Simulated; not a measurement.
# Bi, PBE: a self-consistent calculation at fixed positions

Program: an electronic-structure code (development build), plane waves with its own PAW datasets. The system is an isolated atom, molecule or cluster in a periodic box.

## Input

Lengths are in Å, energies in eV and positions fractional. Keys for the starting density, mixing and convergence are left out.

```yaml
crystal:
  lattice:
    - [6.941738, 0.0, 0.0]
    - [0.0, 6.27732, 0.0]
    - [0.0, 0.0, 5.921352]
  atoms:
    - { symbol: Bi, position: [0.350493, 0.91474, 0.029606] }
kpoints:
  mp_grid: { grid: [1, 1, 1], shift: [0.0, 0.0, 0.0] }
magnetization:
  spin_polarized: false
scf:
  occupations: { method: fermi_dirac }
  lower_state_search: "off"
hamiltonian:
  pseudopotentials: { kind: paw }
  xc: pbe
basis:
  ecutwfc: 420
```

## Result

- Free energy: -12392.7675 eV per cell, -12392.7675 eV per atom (its zero depends on the PAW datasets)
- Energy extrapolated to zero smearing: -12392.5622 eV per cell
- Valence electrons: 15
- k-points at the start of the run: 1
- Spin: not polarised

Electrons near each atom are the smooth valence density's integral over a sphere (radii in Å: Bi 1.40). The spheres may overlap, only waves up to 11 Å⁻¹ are summed, and the values aren't ionic charges.

| Atom | Electrons |
|---|---|
| Bi 1 | 12.67 |

Long-wave Fourier components of the smooth valence density, as its integral over the cell times exp(-iG·r), in electrons:

| h k l | d, Å | Re | Im |
|---|---|---|---|
| 1 0 0 | 6.942 | -7.64 | -10.4 |
| 0 1 0 | 6.277 | 10.9 | 6.44 |
| 0 0 1 | 5.921 | 12.2 | -2.30 |
| 1 1 0 | 4.656 | -1.06 | -11.0 |
| 1 -1 0 | 4.656 | -10.2 | -4.35 |
| 1 0 1 | 4.505 | -7.97 | -7.47 |
| 1 0 -1 | 4.505 | -4.70 | -9.86 |
| 0 1 1 | 4.307 | 10.0 | 3.66 |
| 0 1 -1 | 4.307 | 8.01 | 7.05 |
| 1 1 1 | 3.660 | -2.64 | -9.12 |
| 1 1 -1 | 3.660 | 0.86 | -9.46 |
| 1 -1 1 | 3.660 | -9.27 | -2.05 |
| 1 -1 -1 | 3.660 | -7.89 | -5.28 |
| 2 0 0 | 3.471 | -2.71 | 8.52 |

This state isn't known to be the ground state.
